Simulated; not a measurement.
# Mn2Sn2Ir2, PBE: a self-consistent calculation at fixed positions

Program: an electronic-structure code (development build), plane waves with its own PAW datasets. The cell is strained, with displaced atoms. It was generated, and needn't be a real material.

## Input

Lengths are in Å, energies in eV and positions fractional. Keys for the starting density, mixing and convergence are left out.

```yaml
crystal:
  lattice:
    - [-3.030764, -0.001405, 3.006402]
    - [3.028654, -0.004738, 3.004291]
    - [-0.003333, 6.033645, -0.006143]
  atoms:
    - { symbol: Mn, position: [0.999566, 0.003227, 0.001835] }
    - { symbol: Mn, position: [0.498556, 0.494362, 0.493618] }
    - { symbol: Sn, position: [0.979764, 0.49412, 0.256495] }
    - { symbol: Sn, position: [0.483651, 0.00952, 0.746294] }
    - { symbol: Ir, position: [0.013956, 0.999123, 0.497187] }
    - { symbol: Ir, position: [0.492361, 0.510853, 0.004759] }
kpoints:
  mp_grid: { grid: [4, 4, 3], shift: [0.0, 0.5, 0.0] }
magnetization:
  spin_polarized: false
scf:
  occupations: { method: fermi_dirac }
  lower_state_search: "off"
hamiltonian:
  pseudopotentials: { kind: paw }
  xc: pbe
basis:
  ecutwfc: 420
```

## Result

- Free energy: -43712.0758 eV per cell, -7285.3460 eV per atom (its zero depends on the PAW datasets)
- Energy extrapolated to zero smearing: -43711.8068 eV per cell
- Valence electrons: 92
- k-points at the start of the run: 24
- Spin: not polarised

Electrons near each atom are the smooth valence density's integral over a sphere (radii in Å: Mn 1.40, Sn 1.40, Ir 1.40). The spheres may overlap, only waves up to 11 Å⁻¹ are summed, and the values aren't ionic charges.

| Atom | Electrons |
|---|---|
| Mn 1 | 14.36 |
| Mn 2 | 14.44 |
| Sn 3 | 12.81 |
| Sn 4 | 12.75 |
| Ir 5 | 16.01 |
| Ir 6 | 15.95 |

Long-wave Fourier components of the smooth valence density, as the integral over the cell of the density times exp(-iG·r), in electrons:

| h k l | d, Å | Re | Im |
|---|---|---|---|
| 0 0 1 | 6.034 | -0.77 | -1.40 |
| 1 0 0 | 4.269 | -0.06 | -1.59 |
| 0 1 0 | 4.266 | 0.01 | -0.75 |
| 0 1 -1 | 3.487 | -0.16 | -17.8 |
| 1 0 -1 | 3.486 | -2.30 | 18.2 |
| 1 0 1 | 3.484 | 1.85 | -17.1 |
| 0 1 1 | 3.479 | 0.29 | 19.6 |
| 1 -1 0 | 3.030 | 24.5 | -1.92 |
| 0 0 2 | 3.017 | 24.3 | 0.64 |
| 1 1 0 | 3.005 | 24.4 | -2.46 |
| 1 -1 1 | 2.709 | 1.00 | 1.53 |
| 1 -1 -1 | 2.706 | -0.11 | 3.27 |
| 1 1 -1 | 2.692 | 1.40 | 1.03 |
| 1 1 1 | 2.688 | -0.40 | -1.02 |

This state isn't known to be the ground state. Spin polarisation was switched off, and a magnetic state may lie much lower.
